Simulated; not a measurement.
# ScCs2F6Nb, r2SCAN: a self-consistent calculation at fixed positions

Program: an electronic-structure code (development build), plane waves with its own PAW datasets. The cell is a crystal's, with a point defect. It was generated, and needn't be a real material.

## Input

Lengths are in Å, energies in eV and positions fractional. Keys for the starting density, mixing and convergence are left out.

```yaml
crystal:
  lattice:
    - [3.22002, 5.595636, -0.012033]
    - [-3.249192, 5.612479, 0.002627]
    - [-0.011471, -0.004249, 5.121641]
  atoms:
    - { symbol: Sc, position: [0.005058, 0.989061, 0.99858] }
    - { symbol: Cs, position: [0.346613, 0.331295, 0.700882] }
    - { symbol: Cs, position: [0.666657, 0.663704, 0.300256] }
    - { symbol: F, position: [0.161106, 0.68599, 0.194038] }
    - { symbol: F, position: [0.147498, 0.161242, 0.19682] }
    - { symbol: F, position: [0.683159, 0.155935, 0.200855] }
    - { symbol: F, position: [0.847341, 0.320942, 0.817248] }
    - { symbol: F, position: [0.331815, 0.830984, 0.815307] }
    - { symbol: F, position: [0.846825, 0.829418, 0.805471] }
    - { symbol: Nb, position: [0.08385, 0.045645, 0.521636] }
kpoints:
  mp_grid: { grid: [3, 3, 4], shift: [0.5, 0.5, 0.0] }
magnetization:
  spin_polarized: false
scf:
  occupations: { method: gaussian, width: 0.2737 }
  lower_state_search: "off"
hamiltonian:
  pseudopotentials: { kind: paw }
  xc: r2scan
total_charge: -2
basis:
  ecutwfc: 500
```

## Result

- Free energy: -22924.7533 eV per cell, -2292.4753 eV per atom (its zero depends on the PAW datasets)
- Energy extrapolated to zero smearing: -22924.6727 eV per cell
- Valence electrons: 86
- k-points at the start of the run: 19
- Spin: not polarised

Electrons near each atom are the smooth valence density's integral over a sphere (radii in Å: Sc 1.40, Cs 1.40, F 0.96, Nb 1.40). The spheres may overlap, only waves up to 11 Å⁻¹ are summed, and the values aren't ionic charges.

| Atom | Electrons |
|---|---|
| Sc 1 | 10.61 |
| Cs 2 | 6.80 |
| Cs 3 | 6.78 |
| F 4 | 6.77 |
| F 5 | 6.86 |
| F 6 | 6.75 |
| F 7 | 6.78 |
| F 8 | 6.81 |
| F 9 | 6.76 |
| Nb 10 | 11.90 |

Long-wave Fourier components of the smooth valence density, as its integral over the cell times exp(-iG·r), in electrons:

| h k l | d, Å | Re | Im |
|---|---|---|---|
| 0 1 0 | 5.615 | 21.1 | -1.92 |
| 1 1 0 | 5.604 | 19.2 | -7.77 |
| 1 0 0 | 5.590 | 20.6 | -5.09 |
| 0 0 1 | 5.122 | 8.66 | 1.14 |
| 0 1 1 | 3.790 | 1.12 | 3.69 |
| 1 0 -1 | 3.785 | 5.44 | 3.60 |
| 1 1 -1 | 3.784 | 3.70 | 5.82 |
| 0 1 -1 | 3.778 | 4.67 | 3.06 |
| 1 1 1 | 3.777 | 8.37 | 5.36 |
| 1 0 1 | 3.767 | 3.57 | 4.41 |
| 1 2 0 | 3.243 | 5.77 | -5.67 |
| 1 -1 0 | 3.235 | 9.62 | -1.95 |
| 2 1 0 | 3.228 | 4.12 | -8.54 |
| 0 2 0 | 2.808 | -7.99 | -3.15 |

This state isn't known to be the ground state.
